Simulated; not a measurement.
# KAuF6, PBE: a self-consistent calculation at fixed positions

Program: an electronic-structure code (development build), plane waves with its own PAW datasets. The cell is strained, with displaced atoms. It was generated, and needn't be a real material.

## Input

Lengths are in Å, energies in eV and positions fractional. Keys for the starting density, mixing and convergence are left out.

```yaml
crystal:
  lattice:
    - [3.585459, 2.104672, 2.401709]
    - [-3.574225, 2.11312, 2.376943]
    - [0.012933, -4.27408, 2.439279]
  atoms:
    - { symbol: K, position: [0.504003, 0.499013, 0.501527] }
    - { symbol: Au, position: [0.001153, 0.99297, 0.002603] }
    - { symbol: F, position: [0.286345, 0.289446, 0.952973] }
    - { symbol: F, position: [0.916982, 0.274777, 0.278423] }
    - { symbol: F, position: [0.281734, 0.963286, 0.281218] }
    - { symbol: F, position: [0.060135, 0.745294, 0.732757] }
    - { symbol: F, position: [0.747628, 0.720896, 0.05753] }
    - { symbol: F, position: [0.735931, 0.039941, 0.721224] }
kpoints:
  mp_grid: { grid: [4, 4, 4], shift: [0.5, 0.5, 0.0] }
magnetization:
  spin_polarized: false
scf:
  occupations: { method: gaussian, width: 0.0878 }
  lower_state_search: "off"
hamiltonian:
  pseudopotentials: { kind: paw }
  xc: pbe
basis:
  ecutwfc: 420
```

## Result

- Free energy: -19530.9401 eV per cell, -2441.3675 eV per atom (its zero depends on the PAW datasets)
- Energy extrapolated to zero smearing: -19530.9401 eV per cell
- Valence electrons: 70
- k-points at the start of the run: 32
- Spin: not polarised

Electrons near each atom are the smooth valence density's integral over a sphere (radii in Å: K 1.40, Au 1.40, F 0.96). The spheres may overlap, only waves up to 11 Å⁻¹ are summed, and the values aren't ionic charges.

| Atom | Electrons |
|---|---|
| K 1 | 7.84 |
| Au 2 | 19.92 |
| F 3 | 6.70 |
| F 4 | 6.72 |
| F 5 | 6.77 |
| F 6 | 6.87 |
| F 7 | 6.83 |
| F 8 | 6.78 |

Long-wave Fourier components of the smooth valence density, as the integral over the cell of the density times exp(-iG·r), in electrons:

| h k l | d, Å | Re | Im |
|---|---|---|---|
| 0 0 1 | 4.819 | 16.0 | -0.52 |
| 1 0 0 | 4.716 | 16.1 | 1.13 |
| 0 1 0 | 4.693 | 16.5 | 0.56 |
| 0 1 -1 | 3.661 | 19.7 | 0.54 |
| 1 0 -1 | 3.654 | 19.0 | -0.87 |
| 1 -1 0 | 3.580 | 19.9 | -2.29 |
| 1 0 1 | 3.144 | 12.1 | -0.02 |
| 0 1 1 | 3.126 | 7.99 | 1.24 |
| 1 1 0 | 3.120 | 11.5 | 1.74 |
| 1 1 -1 | 2.902 | 17.2 | 1.38 |
| 1 -1 1 | 2.882 | 16.4 | -0.12 |
| 1 -1 -1 | 2.865 | 18.5 | -2.51 |
| 0 0 2 | 2.409 | 2.63 | -0.10 |
| 1 1 1 | 2.406 | -22.8 | 2.86 |

This state isn't known to be the ground state.
